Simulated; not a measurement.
# SrN2C, PBE: a self-consistent calculation at fixed positions

Program: an electronic-structure code (development build), plane waves with its own PAW datasets. The cell is strained, with displaced atoms. It was generated, and needn't be a real material.

## Input

Lengths are in Å, energies in eV and positions fractional. Keys for the starting density, mixing and convergence are left out.

```yaml
crystal:
  lattice:
    - [1.894187, 3.396078, -0.017267]
    - [-2.117242, 3.524859, 0.00077]
    - [-2.065632, 1.205868, 4.904225]
  atoms:
    - { symbol: Sr, position: [0.506306, 0.995834, 0.507669] }
    - { symbol: "N", position: [0.078659, 0.862286, 0.237367] }
    - { symbol: "N", position: [0.949307, 0.155315, 0.752105] }
    - { symbol: C, position: [0.957656, 0.025958, 0.011688] }
kpoints:
  mp_grid: { grid: [6, 6, 4], shift: [0.5, 0.0, 0.0] }
magnetization:
  spin_polarized: false
scf:
  occupations: { method: fermi_dirac }
  lower_state_search: "off"
hamiltonian:
  pseudopotentials: { kind: paw }
  xc: pbe
basis:
  ecutwfc: 420
```

## Result

- Free energy: -4565.4618 eV per cell, -1141.3655 eV per atom (its zero depends on the PAW datasets)
- Energy extrapolated to zero smearing: -4565.4618 eV per cell
- Valence electrons: 24
- k-points at the start of the run: 72
- Spin: not polarised

Electrons near each atom are the smooth valence density's integral over a sphere (radii in Å: Sr 1.40, N 1.02, C 1.06). The spheres may overlap, only waves up to 11 Å⁻¹ are summed, and the values aren't ionic charges.

| Atom | Electrons |
|---|---|
| Sr 1 | 8.07 |
| N 2 | 5.60 |
| N 3 | 5.21 |
| C 4 | 5.48 |

Long-wave Fourier components of the smooth valence density, as the integral over the cell of the density times exp(-iG·r), in electrons:

| h k l | d, Å | Re | Im |
|---|---|---|---|
| 0 0 1 | 4.898 | -3.68 | 0.23 |
| 0 1 1 | 3.470 | 3.43 | -0.62 |
| 1 1 0 | 3.367 | 3.75 | -0.62 |
| 1 0 0 | 3.279 | 4.03 | 0.20 |
| 0 1 0 | 3.201 | 11.8 | -0.48 |
| 1 1 1 | 3.120 | 10.9 | -0.68 |
| 1 0 -1 | 3.077 | 9.99 | 0.38 |
| 0 1 2 | 2.566 | 2.22 | -0.86 |
| 1 1 -1 | 2.523 | 2.75 | 0.94 |
| 1 0 1 | 2.471 | 3.21 | 0.02 |
| 0 0 2 | 2.449 | -0.57 | -1.01 |
| 0 1 -1 | 2.262 | -5.56 | 0.11 |
| 1 1 2 | 2.233 | -5.71 | 0.47 |
| 1 0 -2 | 2.227 | -6.12 | 1.16 |

This state isn't known to be the ground state.
